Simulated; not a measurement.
# I2O4Sr2Bi2, PBE: a self-consistent calculation at fixed positions

Program: an electronic-structure code (development build), plane waves with its own PAW datasets. The cell is strained, with displaced atoms. It was generated, and needn't be a real material.

## Input

Lengths are in Å, energies in eV and positions fractional. Keys for the starting density, mixing and convergence are left out.

```yaml
crystal:
  lattice:
    - [5.91274, -0.029774, -0.062492]
    - [2.990681, -6.372508, 0.001162]
    - [0.061045, 0.027471, -5.50904]
  atoms:
    - { symbol: I, position: [0.739673, 0.516258, 0.747655] }
    - { symbol: I, position: [0.25919, 0.489305, 0.245052] }
    - { symbol: O, position: [0.245764, 0.001795, 0.000388] }
    - { symbol: O, position: [0.751024, 0.99719, 0.500642] }
    - { symbol: O, position: [0.753458, 0.000235, 0.001192] }
    - { symbol: O, position: [0.243776, 0.992938, 0.504322] }
    - { symbol: Sr, position: [0.406555, 0.195717, 0.747314] }
    - { symbol: Sr, position: [0.591896, 0.80697, 0.253568] }
    - { symbol: Bi, position: [0.09047, 0.841256, 0.748105] }
    - { symbol: Bi, position: [0.938134, 0.143093, 0.25787] }
kpoints:
  mp_grid: { grid: [4, 3, 3], shift: [0.5, 0.5, 0.5] }
magnetization:
  spin_polarized: false
scf:
  occupations: { method: fermi_dirac, width: 0.0319 }
  lower_state_search: "off"
hamiltonian:
  pseudopotentials: { kind: paw }
  xc: pbe
basis:
  ecutwfc: 420
```

## Result

- Free energy: -49184.3576 eV per cell, -4918.4358 eV per atom (its zero depends on the PAW datasets)
- Energy extrapolated to zero smearing: -49184.3576 eV per cell
- Valence electrons: 108
- k-points at the start of the run: 18
- Spin: not polarised

Electrons near each atom are the smooth valence density's integral over a sphere (radii in Å: I 1.40, O 0.95, Sr 1.40, Bi 1.40). The spheres may overlap, only waves up to 11 Å⁻¹ are summed, and the values aren't ionic charges.

| Atom | Electrons |
|---|---|
| I 1 | 15.18 |
| I 2 | 15.18 |
| O 3 | 5.71 |
| O 4 | 5.68 |
| O 5 | 5.66 |
| O 6 | 5.74 |
| Sr 7 | 8.19 |
| Sr 8 | 8.22 |
| Bi 9 | 12.81 |
| Bi 10 | 12.85 |

Long-wave Fourier components of the smooth valence density, as its integral over the cell times exp(-iG·r), in electrons:

| h k l | d, Å | Re | Im |
|---|---|---|---|
| 0 1 0 | 6.357 | 13.3 | 1.47 |
| 0 0 1 | 5.508 | -0.76 | 0.13 |
| 1 1 0 | 5.382 | 8.88 | -0.73 |
| 1 0 0 | 5.339 | 7.04 | -1.84 |
| 0 1 -1 | 4.184 | 6.26 | 0.59 |
| 0 1 1 | 4.142 | -7.51 | -0.95 |
| 1 0 1 | 3.880 | -8.99 | -1.57 |
| 1 1 1 | 3.880 | 8.03 | 0.81 |
| 1 1 -1 | 3.820 | -8.99 | 0.68 |
| 1 0 -1 | 3.788 | 8.23 | 0.13 |
| 1 2 0 | 3.462 | 8.69 | -0.05 |
| 1 -1 0 | 3.427 | 8.46 | -0.17 |
| 0 2 0 | 3.179 | 26.6 | -0.68 |
| 2 1 0 | 2.956 | 26.4 | -2.74 |

This state isn't known to be the ground state.
